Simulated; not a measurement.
# Co3Ti, r2SCAN: a self-consistent calculation at fixed positions

Program: an electronic-structure code (development build), plane waves with its own PAW datasets. The cell is strained, with displaced atoms. It was generated, and needn't be a real material.

## Input

Lengths are in Å, energies in eV and positions fractional. Keys for the starting density, mixing and convergence are left out.

```yaml
crystal:
  lattice:
    - [3.588318, -0.011742, -0.003524]
    - [-0.011742, 3.567687, -0.034452]
    - [-0.003524, -0.034452, 3.672126]
  atoms:
    - { symbol: Co, position: [0.081699, 0.528307, 0.510506] }
    - { symbol: Co, position: [0.462102, 0.947212, 0.515689] }
    - { symbol: Co, position: [0.498331, 0.490458, 0.057823] }
    - { symbol: Ti, position: [0.004944, 0.039779, 0.012968] }
kpoints:
  mp_grid: { grid: [5, 5, 5], shift: [0.0, 0.5, 0.5] }
magnetization:
  spin_polarized: false
scf:
  occupations: { method: fermi_dirac }
  lower_state_search: "off"
hamiltonian:
  pseudopotentials: { kind: paw }
  xc: r2scan
basis:
  ecutwfc: 500
```

## Result

- Free energy: -17898.1043 eV per cell, -4474.5261 eV per atom (its zero depends on the PAW datasets)
- Energy extrapolated to zero smearing: -17898.0108 eV per cell
- Valence electrons: 63
- k-points at the start of the run: 63
- Spin: not polarised

Electrons near each atom are the smooth valence density's integral over a sphere (radii in Å: Co 1.39, Ti 1.40). The spheres may overlap, only waves up to 11 Å⁻¹ are summed, and the values aren't ionic charges.

| Atom | Electrons |
|---|---|
| Co 1 | 17.37 |
| Co 2 | 17.32 |
| Co 3 | 17.13 |
| Ti 4 | 11.31 |

Long-wave Fourier components of the smooth valence density, as its integral over the cell times exp(-iG·r), in electrons:

| h k l | d, Å | Re | Im |
|---|---|---|---|
| 0 0 1 | 3.672 | -6.22 | -3.34 |
| 1 0 0 | 3.588 | -6.79 | -10.4 |
| 0 1 0 | 3.567 | -6.17 | 3.98 |
| 0 1 -1 | 2.583 | -3.31 | -12.0 |
| 1 0 -1 | 2.569 | -3.94 | 4.91 |
| 1 0 1 | 2.564 | -2.78 | 11.2 |
| 1 -1 0 | 2.538 | -4.67 | 5.62 |
| 0 1 1 | 2.534 | -5.06 | -4.04 |
| 1 1 0 | 2.522 | -1.04 | 0.18 |
| 1 -1 1 | 2.100 | 33.1 | -9.06 |
| 1 1 -1 | 2.093 | 29.7 | 3.51 |
| 1 -1 -1 | 2.076 | 33.4 | 1.95 |
| 1 1 1 | 2.064 | 29.8 | -6.84 |
| 0 0 2 | 1.836 | 28.2 | -9.45 |

This state isn't known to be the ground state.
